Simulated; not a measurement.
# La4Br2N6C2, r2SCAN: a self-consistent calculation at fixed positions

Program: an electronic-structure code (development build), plane waves with its own PAW datasets. The cell is a known structure type with other elements put in, at an estimated volume. It was generated, and needn't be a real material.

## Input

Lengths are in Å, energies in eV and positions fractional. Keys for the starting density, mixing and convergence are left out.

```yaml
crystal:
  lattice:
    - [6.721275, 4.83565, 0.0]
    - [6.721275, -4.83565, 0.0]
    - [0.0, 0.0, -3.971914]
  atoms:
    - { symbol: La, position: [0.36132, 0.36132, 0.0] }
    - { symbol: La, position: [0.63868, 0.63868, 0.0] }
    - { symbol: La, position: [0.21113, 0.78887, 0.5] }
    - { symbol: La, position: [0.78887, 0.21113, 0.5] }
    - { symbol: Br, position: [0.12216, 0.12216, 0.0] }
    - { symbol: Br, position: [0.87784, 0.87784, 0.0] }
    - { symbol: "N", position: [0.3434, 0.6566, 0.0] }
    - { symbol: "N", position: [0.6566, 0.3434, 0.0] }
    - { symbol: "N", position: [0.4939, 0.1513, 0.5] }
    - { symbol: "N", position: [0.5061, 0.8487, 0.5] }
    - { symbol: "N", position: [0.1513, 0.4939, 0.5] }
    - { symbol: "N", position: [0.8487, 0.5061, 0.5] }
    - { symbol: C, position: [0.5, 0.0, 0.5] }
    - { symbol: C, position: [0.0, 0.5, 0.5] }
kpoints:
  mp_grid: { grid: [3, 3, 5], shift: [0.5, 0.5, 0.5] }
magnetization:
  spin_polarized: false
scf:
  occupations: { method: fermi_dirac }
  lower_state_search: "off"
hamiltonian:
  pseudopotentials: { kind: paw }
  xc: r2scan
basis:
  ecutwfc: 500
```

## Result

- Free energy: -33477.7519 eV per cell, -2391.2680 eV per atom (its zero depends on the PAW datasets)
- Energy extrapolated to zero smearing: -33477.7519 eV per cell
- Valence electrons: 96
- k-points at the start of the run: 12
- Spin: not polarised

Electrons near each atom are the smooth valence density's integral over a sphere (radii in Å: La 1.40, Br 1.40, N 1.02, C 1.06). The spheres may overlap, only waves up to 11 Å⁻¹ are summed, and the values aren't ionic charges.

| Atom | Electrons |
|---|---|
| La 1 | 8.24 |
| La 2 | 8.24 |
| La 3 | 8.26 |
| La 4 | 8.26 |
| Br 5 | 6.18 |
| Br 6 | 6.18 |
| N 7 | 4.89 |
| N 8 | 4.89 |
| N 9 | 5.35 |
| N 10 | 5.35 |
| N 11 | 5.35 |
| N 12 | 5.35 |
| C 13 | 5.17 |
| C 14 | 5.17 |

Long-wave Fourier components of the smooth valence density, as its integral over the cell times exp(-iG·r), in electrons:

| h k l | d, Å | Re | Im |
|---|---|---|---|
| 0 1 0 | 7.851 | -7.96 | 0.00 |
| 1 0 0 | 7.851 | -7.96 | 0.00 |
| 1 1 0 | 6.721 | 5.97 | 0.00 |
| 1 -1 0 | 4.836 | -7.77 | 0.00 |
| 1 2 0 | 4.066 | 10.4 | 0.00 |
| 2 1 0 | 4.066 | 10.4 | 0.00 |
| 0 0 1 | 3.972 | -4.56 | 0.00 |
| 0 2 0 | 3.925 | -4.50 | 0.00 |
| 2 0 0 | 3.925 | -4.50 | 0.00 |
| 0 1 1 | 3.544 | -4.95 | 0.00 |
| 0 1 -1 | 3.544 | -4.95 | 0.00 |
| 1 0 1 | 3.544 | -4.95 | 0.00 |
| 1 0 -1 | 3.544 | -4.95 | 0.00 |
| 1 1 1 | 3.420 | 11.1 | 0.00 |

This state isn't known to be the ground state.
